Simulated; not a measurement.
# Hf3C4Pd4, r2SCAN: a self-consistent calculation at fixed positions

Program: an electronic-structure code (development build), plane waves with its own PAW datasets. The cell is a crystal's, with a point defect. It was generated, and needn't be a real material.

## Input

Lengths are in Å, energies in eV and positions fractional. Keys for the starting density, mixing and convergence are left out.

```yaml
crystal:
  lattice:
    - [6.187703, 0.006675, -0.04938]
    - [0.003936, 3.733367, -0.016907]
    - [-0.056858, -0.033015, 7.211585]
  atoms:
    - { symbol: Hf, position: [0.050621, 0.239768, 0.171642] }
    - { symbol: Hf, position: [0.480386, 0.781082, 0.685362] }
    - { symbol: Hf, position: [0.513409, 0.255993, 0.319249] }
    - { symbol: C, position: [0.758711, 0.236385, 0.648089] }
    - { symbol: C, position: [0.757275, 0.755431, 0.139409] }
    - { symbol: C, position: [0.253544, 0.248296, 0.856121] }
    - { symbol: C, position: [0.245414, 0.777738, 0.387582] }
    - { symbol: Pd, position: [0.146355, 0.277892, 0.550314] }
    - { symbol: Pd, position: [0.350171, 0.702202, 0.057876] }
    - { symbol: Pd, position: [0.653853, 0.256581, 0.927583] }
    - { symbol: Pd, position: [0.854586, 0.735821, 0.449862] }
kpoints:
  mp_grid: { grid: [3, 5, 3], shift: [0.5, 0.0, 0.0] }
magnetization:
  spin_polarized: false
scf:
  occupations: { method: fermi_dirac, width: 0.0224 }
  lower_state_search: "off"
hamiltonian:
  pseudopotentials: { kind: paw }
  xc: r2scan
basis:
  ecutwfc: 500
```

## Result

- Free energy: -76144.3552 eV per cell, -6922.2141 eV per atom (its zero depends on the PAW datasets)
- Energy extrapolated to zero smearing: -76144.3480 eV per cell
- Valence electrons: 166
- k-points at the start of the run: 23
- Spin: not polarised

Electrons near each atom are the smooth valence density's integral over a sphere (radii in Å: Hf 1.40, C 1.06, Pd 1.40). The spheres may overlap, only waves up to 11 Å⁻¹ are summed, and the values aren't ionic charges.

| Atom | Electrons |
|---|---|
| Hf 1 | 23.83 |
| Hf 2 | 23.89 |
| Hf 3 | 23.88 |
| C 4 | 3.45 |
| C 5 | 3.42 |
| C 6 | 3.39 |
| C 7 | 3.55 |
| Pd 8 | 17.49 |
| Pd 9 | 17.51 |
| Pd 10 | 17.45 |
| Pd 11 | 17.42 |

Long-wave Fourier components of the smooth valence density, as its integral over the cell times exp(-iG·r), in electrons:

| h k l | d, Å | Re | Im |
|---|---|---|---|
| 0 0 1 | 7.211 | -9.68 | -18.7 |
| 1 0 0 | 6.187 | -22.7 | -7.95 |
| 1 0 -1 | 4.733 | -2.05 | 16.4 |
| 1 0 1 | 4.659 | -9.75 | -21.3 |
| 0 1 0 | 3.733 | -2.88 | -20.3 |
| 0 0 2 | 3.605 | 1.36 | -13.5 |
| 0 1 -1 | 3.328 | 22.6 | -12.1 |
| 0 1 1 | 3.303 | -26.1 | -5.00 |
| 1 1 0 | 3.199 | -3.02 | -14.0 |
| 1 -1 0 | 3.194 | 0.55 | 18.6 |
| 1 0 -2 | 3.137 | 40.0 | 17.1 |
| 1 0 2 | 3.094 | -7.01 | -14.0 |
| 2 0 0 | 3.094 | 25.2 | -8.43 |
| 1 1 -1 | 2.942 | 13.6 | -7.93 |

This state isn't known to be the ground state.
